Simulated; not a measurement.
# Ir3PrB2, PBE +U: a self-consistent calculation at fixed positions

Program: an electronic-structure code (development build), plane waves with its own PAW datasets. The cell matches entry 1510724 of the Crystallography Open Database, at 1.006 times its volume per atom.

## Input

Lengths are in Å, energies in eV and positions fractional. Keys for the starting density, mixing and convergence are left out.

```yaml
crystal:
  lattice:
    - [5.52113392, 0.0, 0.0]
    - [-2.76056696, 4.78143924, 0.0]
    - [0.0, 0.0, 3.10908822]
  atoms:
    - { symbol: Ir, position: [0.5, 0.0, 0.5], spin: 1.0 }
    - { symbol: Ir, position: [0.5, 0.5, 0.5], spin: -1.0 }
    - { symbol: Ir, position: [0.0, 0.5, 0.5], spin: 1.0 }
    - { symbol: Pr, position: [0.0, 0.0, 0.0], spin: -2.0 }
    - { symbol: B, position: [0.3333, 0.6667, 0.0], spin: 0.0 }
    - { symbol: B, position: [0.6666, 0.3333, 0.0], spin: 0.0 }
kpoints:
  mp_grid: { grid: [4, 4, 6], shift: [0.0, 0.0, 0.5] }
magnetization:
  spin_polarized: true
scf:
  occupations: { method: cold, width: 0.11 }
hamiltonian:
  pseudopotentials: { kind: paw }
  xc: pbe
  hubbard:
    projectors: all-electron-ortho-atomic
    sites: [{ species: Pr, l: f, u: 5.77, j: 0.61 }]
basis:
  ecutwfc: 420
```

## Result

- Free energy: -43055.6865 eV per cell, -7175.9477 eV per atom (its zero depends on the PAW datasets)
- Energy extrapolated to zero smearing: -43055.6887 eV per cell
- Valence electrons: 70
- k-points at the start of the run: 30
- Spin: collinear
- Total spin moment of the cell: about -2.0 μB

Electrons near each atom are the smooth valence density's integral over a sphere (radii in Å: Ir 1.40, Pr 1.40, B 1.15). The spheres may overlap, only waves up to 11 Å⁻¹ are summed, and the values aren't ionic charges. The spin moments are the program's own, from other spheres that don't overlap.

| Atom | Electrons | Spin moment, μB |
|---|---|---|
| Ir 1 | 16.31 | 0.01 |
| Ir 2 | 16.31 | 0.01 |
| Ir 3 | 16.31 | 0.01 |
| Pr 4 | 10.52 | -2.01 |
| B 5 | 3.15 | 0.00 |
| B 6 | 3.15 | 0.00 |

Eigenvalues of the Hubbard occupation matrices (spin up; spin down):

- Pr 4 4f: 0.00 0.01 0.01 0.01 0.01 0.01 0.01; 0.01 0.01 0.01 0.02 0.02 0.99 1.00

Long-wave Fourier components of the smooth valence density, as the integral over the cell of the density times exp(-iG·r), in electrons:

| h k l | d, Å | Re | Im |
|---|---|---|---|
| 1 0 0 | 4.781 | -6.78 | 0.00 |
| 1 -1 0 | 4.781 | -6.78 | 0.00 |
| 0 1 0 | 4.781 | -6.78 | 0.00 |
| 0 0 1 | 3.109 | -22.1 | 0.00 |
| 2 -1 0 | 2.761 | -2.08 | 0.00 |
| 1 1 0 | 2.761 | -2.08 | 0.00 |
| 1 -2 0 | 2.761 | -2.08 | 0.00 |
| 1 0 1 | 2.607 | 11.9 | 0.00 |
| 1 0 -1 | 2.607 | 11.9 | 0.00 |
| 1 -1 1 | 2.607 | 11.9 | 0.00 |
| 1 -1 -1 | 2.607 | 11.9 | 0.00 |
| 0 1 1 | 2.607 | 11.9 | 0.00 |
| 0 1 -1 | 2.607 | 11.9 | 0.00 |
| 2 0 0 | 2.391 | 25.5 | 0.00 |

This state isn't known to be the ground state. An open f shell has many self-consistent states, and a run often ends in a higher one.
